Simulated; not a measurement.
# S2Au3Cs, PBE: a self-consistent calculation at fixed positions

Program: an electronic-structure code (development build), plane waves with its own PAW datasets. The cell is strained, with displaced atoms. It was generated, and needn't be a real material.

## Input

Lengths are in Å, energies in eV and positions fractional. Keys for the starting density, mixing and convergence are left out.

```yaml
crystal:
  lattice:
    - [6.308676, -0.004675, -0.024011]
    - [-3.158387, 5.587609, 0.062409]
    - [-0.019699, 0.047748, 5.006621]
  atoms:
    - { symbol: S, position: [0.673721, 0.340624, 0.294739] }
    - { symbol: S, position: [0.392586, 0.689019, 0.753087] }
    - { symbol: Au, position: [0.479732, 0.009577, 0.972322] }
    - { symbol: Au, position: [0.981153, 0.478078, 0.018532] }
    - { symbol: Au, position: [0.498594, 0.511949, 0.985146] }
    - { symbol: Cs, position: [1.9e-05, 0.999998, 0.47369] }
kpoints:
  mp_grid: { grid: [4, 3, 4], shift: [0.5, 0.5, 0.5] }
magnetization:
  spin_polarized: false
scf:
  occupations: { method: fermi_dirac }
  lower_state_search: "off"
hamiltonian:
  pseudopotentials: { kind: paw }
  xc: pbe
basis:
  ecutwfc: 420
```

## Result

- Free energy: -46923.8628 eV per cell, -7820.6438 eV per atom (its zero depends on the PAW datasets)
- Energy extrapolated to zero smearing: -46923.8628 eV per cell
- Valence electrons: 78
- k-points at the start of the run: 24
- Spin: not polarised

Electrons near each atom are the smooth valence density's integral over a sphere (radii in Å: S 1.32, Au 1.40, Cs 1.40). The spheres may overlap, only waves up to 11 Å⁻¹ are summed, and the values aren't ionic charges.

| Atom | Electrons |
|---|---|
| S 1 | 5.55 |
| S 2 | 6.25 |
| Au 3 | 17.98 |
| Au 4 | 17.92 |
| Au 5 | 18.31 |
| Cs 6 | 6.68 |

Long-wave Fourier components of the smooth valence density, as the integral over the cell of the density times exp(-iG·r), in electrons:

| h k l | d, Å | Re | Im |
|---|---|---|---|
| 0 1 0 | 5.585 | -14.3 | -1.58 |
| 1 -1 0 | 5.496 | -13.7 | -0.91 |
| 1 0 0 | 5.490 | -15.9 | 0.95 |
| 0 0 1 | 5.006 | 40.0 | 1.57 |
| 0 1 1 | 3.762 | -23.7 | 1.72 |
| 1 -1 -1 | 3.730 | -11.2 | -0.73 |
| 1 0 1 | 3.703 | -11.6 | -8.23 |
| 1 0 -1 | 3.695 | -22.7 | 5.96 |
| 0 1 -1 | 3.694 | -11.0 | -3.25 |
| 1 -1 1 | 3.672 | -22.6 | 0.32 |
| 1 -2 0 | 3.208 | -2.90 | -7.10 |
| 1 1 0 | 3.204 | -3.26 | -6.51 |
| 2 -1 0 | 3.154 | -4.31 | -0.32 |
| 0 2 0 | 2.792 | 32.2 | 0.45 |

This state isn't known to be the ground state.
